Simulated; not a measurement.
# Ag4Tl2Au2, r2SCAN: a self-consistent calculation at fixed positions

Program: an electronic-structure code (development build), plane waves with its own PAW datasets. The cell is a known structure type with other elements put in, at an estimated volume. It was generated, and needn't be a real material.

## Input

Lengths are in Å, energies in eV and positions fractional. Keys for the starting density, mixing and convergence are left out.

```yaml
crystal:
  lattice:
    - [4.250325, 0.0, 0.0]
    - [0.0, 4.250325, 0.0]
    - [0.0, 0.0, 9.072069]
  atoms:
    - { symbol: Ag, position: [0.25, 0.25, 0.81824] }
    - { symbol: Ag, position: [0.75, 0.75, 0.18176] }
    - { symbol: Tl, position: [0.75, 0.75, 0.7625] }
    - { symbol: Tl, position: [0.25, 0.25, 0.2375] }
    - { symbol: Ag, position: [0.75, 0.25, 0.5] }
    - { symbol: Ag, position: [0.25, 0.75, 0.5] }
    - { symbol: Au, position: [0.75, 0.25, 0.0] }
    - { symbol: Au, position: [0.25, 0.75, 0.0] }
kpoints:
  mp_grid: { grid: [4, 4, 2], shift: [0.5, 0.5, 0.0] }
magnetization:
  spin_polarized: false
scf:
  occupations: { method: methfessel_paxton, width: 0.0277 }
  lower_state_search: "off"
hamiltonian:
  pseudopotentials: { kind: paw }
  xc: r2scan
basis:
  ecutwfc: 500
```

## Result

- Free energy: -79658.3897 eV per cell, -9957.2987 eV per atom (its zero depends on the PAW datasets)
- Energy extrapolated to zero smearing: -79658.3897 eV per cell
- Valence electrons: 140
- k-points at the start of the run: 6
- Spin: not polarised

Electrons near each atom are the smooth valence density's integral over a sphere (radii in Å: Ag 1.40, Tl 1.40, Au 1.40). The spheres may overlap, only waves up to 11 Å⁻¹ are summed, and the values aren't ionic charges.

| Atom | Electrons |
|---|---|
| Ag 1 | 18.18 |
| Ag 2 | 18.18 |
| Tl 3 | 11.31 |
| Tl 4 | 11.31 |
| Ag 5 | 17.92 |
| Ag 6 | 17.92 |
| Au 7 | 17.99 |
| Au 8 | 17.99 |

Long-wave Fourier components of the smooth valence density, as its integral over the cell times exp(-iG·r), in electrons:

| h k l | d, Å | Re | Im |
|---|---|---|---|
| 0 0 1 | 9.072 | 16.6 | 0.00 |
| 0 0 2 | 4.536 | 22.4 | 0.00 |
| 0 1 1 | 3.849 | 9.42 | 0.00 |
| 0 1 -1 | 3.849 | -9.42 | 0.00 |
| 1 0 1 | 3.849 | 9.42 | 0.00 |
| 1 0 -1 | 3.849 | -9.42 | 0.00 |
| 0 1 2 | 3.102 | 17.4 | 0.00 |
| 0 1 -2 | 3.102 | -17.4 | 0.00 |
| 1 0 2 | 3.102 | 17.4 | 0.00 |
| 1 0 -2 | 3.102 | -17.4 | 0.00 |
| 0 0 3 | 3.024 | -29.4 | 0.00 |
| 1 1 0 | 3.005 | 9.67 | 0.00 |
| 1 -1 0 | 3.005 | -9.67 | 0.00 |
| 1 1 1 | 2.853 | -13.1 | 0.00 |

This state isn't known to be the ground state.
